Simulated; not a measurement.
# Zr3MnCu2S8, PBE: a self-consistent calculation at fixed positions

Program: an electronic-structure code (development build), plane waves with its own PAW datasets. The cell is a crystal's, with a point defect. It was generated, and needn't be a real material.

## Input

Lengths are in Å, energies in eV and positions fractional. Keys for the starting density, mixing and convergence are left out.

```yaml
crystal:
  lattice:
    - [0.017895, 4.917559, 5.068889]
    - [5.090198, -0.04864, 5.135424]
    - [5.060262, 4.954158, -0.018704]
  atoms:
    - { symbol: Zr, position: [0.660992, 0.614873, 0.564109] }
    - { symbol: Mn, position: [0.092627, 0.681927, 0.588843] }
    - { symbol: Zr, position: [0.638908, 0.619697, 0.135475] }
    - { symbol: Zr, position: [0.644767, 0.113867, 0.623626] }
    - { symbol: Cu, position: [0.976338, 0.030004, 0.970483] }
    - { symbol: Cu, position: [0.264596, 0.220403, 0.230943] }
    - { symbol: S, position: [0.397026, 0.356974, 0.408745] }
    - { symbol: S, position: [0.361847, 0.864849, 0.891247] }
    - { symbol: S, position: [0.353185, 0.400351, 0.852486] }
    - { symbol: S, position: [0.887129, 0.368582, 0.88728] }
    - { symbol: S, position: [0.895435, 0.363622, 0.385615] }
    - { symbol: S, position: [0.893138, 0.843623, 0.913632] }
    - { symbol: S, position: [0.37073, 0.842931, 0.406154] }
    - { symbol: S, position: [0.871023, 0.876317, 0.353404] }
kpoints:
  mp_grid: { grid: [3, 3, 3], shift: [0.0, 0.0, 0.0] }
magnetization:
  spin_polarized: false
scf:
  occupations: { method: fermi_dirac }
  lower_state_search: "off"
hamiltonian:
  pseudopotentials: { kind: paw }
  xc: pbe
basis:
  ecutwfc: 420
```

## Result

- Free energy: -36928.3705 eV per cell, -2637.7407 eV per atom (its zero depends on the PAW datasets)
- Energy extrapolated to zero smearing: -36928.2477 eV per cell
- Valence electrons: 137
- k-points at the start of the run: 14
- Spin: not polarised

Electrons near each atom are the smooth valence density's integral over a sphere (radii in Å: Zr 1.40, Mn 1.40, Cu 1.40, S 1.32). The spheres may overlap, only waves up to 11 Å⁻¹ are summed, and the values aren't ionic charges.

| Atom | Electrons |
|---|---|
| Zr 1 | 10.46 |
| Mn 2 | 14.47 |
| Zr 3 | 10.18 |
| Zr 4 | 10.15 |
| Cu 5 | 19.51 |
| Cu 6 | 18.78 |
| S 7 | 5.49 |
| S 8 | 5.40 |
| S 9 | 5.40 |
| S 10 | 5.58 |
| S 11 | 5.82 |
| S 12 | 5.73 |
| S 13 | 5.72 |
| S 14 | 5.60 |

Long-wave Fourier components of the smooth valence density, as its integral over the cell times exp(-iG·r), in electrons:

| h k l | d, Å | Re | Im |
|---|---|---|---|
| 0 1 0 | 5.881 | 6.46 | -0.43 |
| 0 0 1 | 5.835 | -1.51 | -3.50 |
| 1 1 1 | 5.805 | -4.69 | 5.17 |
| 1 0 0 | 5.779 | 11.1 | -0.61 |
| 1 1 0 | 5.111 | 1.63 | 1.76 |
| 0 1 1 | 5.066 | 3.75 | -8.19 |
| 1 0 1 | 4.960 | 0.95 | 7.56 |
| 1 2 1 | 3.615 | 34.1 | -0.40 |
| 0 1 -1 | 3.590 | 32.0 | -11.1 |
| 1 0 -1 | 3.581 | 25.0 | -7.03 |
| 1 -1 0 | 3.548 | 26.5 | -5.96 |
| 1 1 2 | 3.540 | 35.1 | 9.48 |
| 2 1 1 | 3.530 | 26.1 | 4.24 |
| 1 2 0 | 3.094 | 13.7 | 21.1 |

This state isn't known to be the ground state.
